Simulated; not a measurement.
# RbK3Ag2As2, r2SCAN: a self-consistent calculation at fixed positions

Program: an electronic-structure code (development build), plane waves with its own PAW datasets. The cell is a crystal's, with a point defect. It was generated, and needn't be a real material.

## Input

Lengths are in Å, energies in eV and positions fractional. Keys for the starting density, mixing and convergence are left out.

```yaml
crystal:
  lattice:
    - [4.890005, 3.972746, 0.048074]
    - [5.005896, -4.119366, -0.011226]
    - [-0.022138, -0.045074, -5.986349]
  atoms:
    - { symbol: Rb, position: [0.680751, 0.985283, 0.737893] }
    - { symbol: K, position: [0.318914, 0.043434, 0.261881] }
    - { symbol: K, position: [0.984484, 0.671475, 0.252321] }
    - { symbol: K, position: [0.001284, 0.346301, 0.734858] }
    - { symbol: Ag, position: [0.503483, 0.497328, 0.000826] }
    - { symbol: Ag, position: [0.50381, 0.515062, 0.520048] }
    - { symbol: As, position: [0.233376, 0.753578, 0.749645] }
    - { symbol: As, position: [0.764983, 0.213182, 0.190626] }
kpoints:
  mp_grid: { grid: [3, 3, 3], shift: [0.5, 0.0, 0.5] }
magnetization:
  spin_polarized: false
scf:
  occupations: { method: methfessel_paxton, width: 0.0125 }
  lower_state_search: "off"
hamiltonian:
  pseudopotentials: { kind: paw }
  xc: r2scan
basis:
  ecutwfc: 500
```

## Result

- Free energy: -32845.7812 eV per cell, -4105.7227 eV per atom (its zero depends on the PAW datasets)
- Energy extrapolated to zero smearing: -32845.7812 eV per cell
- Valence electrons: 104
- k-points at the start of the run: 14
- Spin: not polarised

Electrons near each atom are the smooth valence density's integral over a sphere (radii in Å: Rb 1.40, K 1.40, Ag 1.40, As 1.40). The spheres may overlap, only waves up to 11 Å⁻¹ are summed, and the values aren't ionic charges.

| Atom | Electrons |
|---|---|
| Rb 1 | 7.50 |
| K 2 | 7.85 |
| K 3 | 7.84 |
| K 4 | 7.86 |
| Ag 5 | 18.14 |
| Ag 6 | 18.05 |
| As 7 | 14.09 |
| As 8 | 14.06 |

Long-wave Fourier components of the smooth valence density, as its integral over the cell times exp(-iG·r), in electrons:

| h k l | d, Å | Re | Im |
|---|---|---|---|
| 0 1 0 | 6.354 | -24.2 | 0.74 |
| 1 0 0 | 6.174 | -22.7 | 1.20 |
| 0 0 1 | 5.986 | 3.17 | 2.57 |
| 1 1 0 | 4.946 | 42.5 | 1.21 |
| 0 1 1 | 4.372 | -14.8 | -10.8 |
| 0 1 -1 | 4.342 | 15.4 | -0.45 |
| 1 0 -1 | 4.333 | -13.2 | 5.91 |
| 1 0 1 | 4.263 | 13.1 | 3.06 |
| 1 -1 0 | 4.044 | -2.30 | 1.36 |
| 1 1 -1 | 3.828 | 3.77 | -1.12 |
| 1 1 1 | 3.799 | 6.66 | 6.29 |
| 1 -1 -1 | 3.375 | 12.0 | 0.72 |
| 1 -1 1 | 3.328 | -17.9 | -1.73 |
| 0 2 0 | 3.177 | 10.4 | -7.62 |

This state isn't known to be the ground state.
